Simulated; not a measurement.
# K2MnSe2O6, r2SCAN: a self-consistent calculation at fixed positions

Program: an electronic-structure code (development build), plane waves with its own PAW datasets. The cell matches entry 2001032 of the Crystallography Open Database, at 0.990 times its volume per atom.

## Input

Lengths are in Å, energies in eV and positions fractional. Keys for the starting density, mixing and convergence are left out.

```yaml
crystal:
  lattice:
    - [2.79834, 4.846865, 0.0]
    - [-2.79834, 4.846865, 0.0]
    - [0.0, -3.231244, 6.20203]
  atoms:
    - { symbol: K, position: [0.19504, 0.19504, 0.58512] }
    - { symbol: K, position: [0.80496, 0.80496, 0.41488] }
    - { symbol: Mn, position: [0.0, 0.0, 0.0] }
    - { symbol: Se, position: [0.62803, 0.62803, 0.88409] }
    - { symbol: Se, position: [0.37197, 0.37197, 0.11591] }
    - { symbol: O, position: [0.74849, 0.27419, 0.77117] }
    - { symbol: O, position: [0.74849, 0.74849, 0.77117] }
    - { symbol: O, position: [0.27419, 0.74849, 0.77117] }
    - { symbol: O, position: [0.25151, 0.72581, 0.22883] }
    - { symbol: O, position: [0.72581, 0.25151, 0.22883] }
    - { symbol: O, position: [0.25151, 0.25151, 0.22883] }
kpoints:
  mp_grid: { grid: [4, 4, 3], shift: [0.0, 0.0, 0.0] }
magnetization:
  spin_polarized: false
scf:
  occupations: { method: fermi_dirac }
  lower_state_search: "off"
hamiltonian:
  pseudopotentials: { kind: paw }
  xc: r2scan
basis:
  ecutwfc: 500
```

## Result

- Free energy: -21354.3008 eV per cell, -1941.3001 eV per atom (its zero depends on the PAW datasets)
- Energy extrapolated to zero smearing: -21354.1799 eV per cell
- Valence electrons: 101
- k-points at the start of the run: 17
- Spin: not polarised

Electrons near each atom are the smooth valence density's integral over a sphere (radii in Å: K 1.40, Mn 1.40, Se 1.40, O 0.95). The spheres may overlap, only waves up to 11 Å⁻¹ are summed, and the values aren't ionic charges.

| Atom | Electrons |
|---|---|
| K 1 | 7.85 |
| K 2 | 7.85 |
| Mn 3 | 14.14 |
| Se 4 | 17.01 |
| Se 5 | 17.01 |
| O 6 | 5.78 |
| O 7 | 5.78 |
| O 8 | 5.78 |
| O 9 | 5.78 |
| O 10 | 5.78 |
| O 11 | 5.78 |

Long-wave Fourier components of the smooth valence density, as its integral over the cell times exp(-iG·r), in electrons:

| h k l | d, Å | Re | Im |
|---|---|---|---|
| 0 0 1 | 6.202 | 26.1 | 0.00 |
| 1 1 -1 | 4.690 | -2.82 | 0.00 |
| 0 1 0 | 4.690 | -2.82 | 0.00 |
| 1 0 0 | 4.690 | -2.82 | 0.00 |
| 0 1 -1 | 4.298 | 11.5 | 0.00 |
| 1 0 -1 | 4.298 | 11.5 | 0.00 |
| 1 1 0 | 4.298 | 11.5 | 0.00 |
| 0 1 1 | 3.356 | -19.2 | 0.00 |
| 1 0 1 | 3.356 | -19.2 | 0.00 |
| 1 1 -2 | 3.356 | -19.2 | 0.00 |
| 0 0 2 | 3.101 | -8.30 | 0.00 |
| 0 1 -2 | 2.952 | 36.9 | 0.00 |
| 1 0 -2 | 2.952 | 36.9 | 0.00 |
| 1 1 1 | 2.952 | 36.9 | 0.00 |

This state isn't known to be the ground state.
